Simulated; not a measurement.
# S8Tl4Au2As2, a composed functional: a self-consistent calculation at fixed positions

Program: an electronic-structure code (development build), plane waves with its own PAW datasets. The cell is a known structure type with other elements put in, at an estimated volume. It was generated, and needn't be a real material.

## Input

Lengths are in Å, energies in eV and positions fractional. Keys for the starting density, mixing and convergence are left out.

```yaml
crystal:
  lattice:
    - [6.474312, 0.0, 0.0]
    - [0.0, 6.684809, 0.0]
    - [-0.617119, 0.0, 9.194104]
  atoms:
    - { symbol: S, position: [0.8824, 0.4914, 0.2306] }
    - { symbol: S, position: [0.1176, 0.9914, 0.7694] }
    - { symbol: S, position: [0.1176, 0.5086, 0.7694] }
    - { symbol: S, position: [0.8824, 0.0086, 0.2306] }
    - { symbol: Tl, position: [0.4242, 0.25, 0.15382] }
    - { symbol: Tl, position: [0.5758, 0.75, 0.84618] }
    - { symbol: S, position: [0.302, 0.25, 0.5111] }
    - { symbol: S, position: [0.698, 0.75, 0.4889] }
    - { symbol: Au, position: [0.0, 0.5, 0.0] }
    - { symbol: Au, position: [0.0, 0.0, 0.0] }
    - { symbol: As, position: [0.2843, 0.25, 0.7296] }
    - { symbol: As, position: [0.7157, 0.75, 0.2704] }
    - { symbol: Tl, position: [0.7896, 0.25, 0.54139] }
    - { symbol: Tl, position: [0.2104, 0.75, 0.45861] }
    - { symbol: S, position: [0.5623, 0.25, 0.8456] }
    - { symbol: S, position: [0.4377, 0.75, 0.1544] }
kpoints:
  mp_grid: { grid: [3, 3, 2], shift: [0.5, 0.0, 0.5] }
magnetization:
  spin_polarized: false
scf:
  occupations: { method: fermi_dirac }
  lower_state_search: "off"
hamiltonian:
  pseudopotentials: { kind: paw }
  xc: { exchange: r2scan, correlation: pbe }
basis:
  ecutwfc: 500
```

## Result

- Free energy: -89129.3655 eV per cell, -5570.5853 eV per atom (its zero depends on the PAW datasets)
- Energy extrapolated to zero smearing: -89129.3654 eV per cell
- Valence electrons: 168
- k-points at the start of the run: 6
- Spin: not polarised

Electrons near each atom are the smooth valence density's integral over a sphere (radii in Å: S 1.32, Tl 1.40, Au 1.40, As 1.40). The spheres may overlap, only waves up to 11 Å⁻¹ are summed, and the values aren't ionic charges.

| Atom | Electrons |
|---|---|
| S 1 | 5.61 |
| S 2 | 5.61 |
| S 3 | 5.61 |
| S 4 | 5.61 |
| Tl 5 | 11.12 |
| Tl 6 | 11.12 |
| S 7 | 5.54 |
| S 8 | 5.54 |
| Au 9 | 17.93 |
| Au 10 | 17.93 |
| As 11 | 15.26 |
| As 12 | 15.26 |
| Tl 13 | 11.14 |
| Tl 14 | 11.14 |
| S 15 | 5.53 |
| S 16 | 5.53 |

Long-wave Fourier components of the smooth valence density, as its integral over the cell times exp(-iG·r), in electrons:

| h k l | d, Å | Re | Im |
|---|---|---|---|
| 0 0 1 | 9.194 | 20.5 | 0.00 |
| 1 0 0 | 6.460 | 16.3 | 0.00 |
| 1 0 -1 | 5.460 | -4.68 | 0.00 |
| 0 1 1 | 5.407 | 21.2 | 0.00 |
| 0 1 -1 | 5.407 | -21.2 | 0.00 |
| 1 0 1 | 5.127 | 38.8 | 0.00 |
| 1 1 0 | 4.645 | -18.2 | 0.00 |
| 1 -1 0 | 4.645 | 18.2 | 0.00 |
| 0 0 2 | 4.597 | 5.88 | 0.00 |
| 1 1 -1 | 4.229 | -12.2 | 0.00 |
| 1 -1 -1 | 4.229 | 12.2 | 0.00 |
| 1 1 1 | 4.068 | -6.80 | 0.00 |
| 1 -1 1 | 4.068 | 6.80 | 0.00 |
| 1 0 -2 | 3.870 | 37.5 | 0.00 |

This state isn't known to be the ground state.
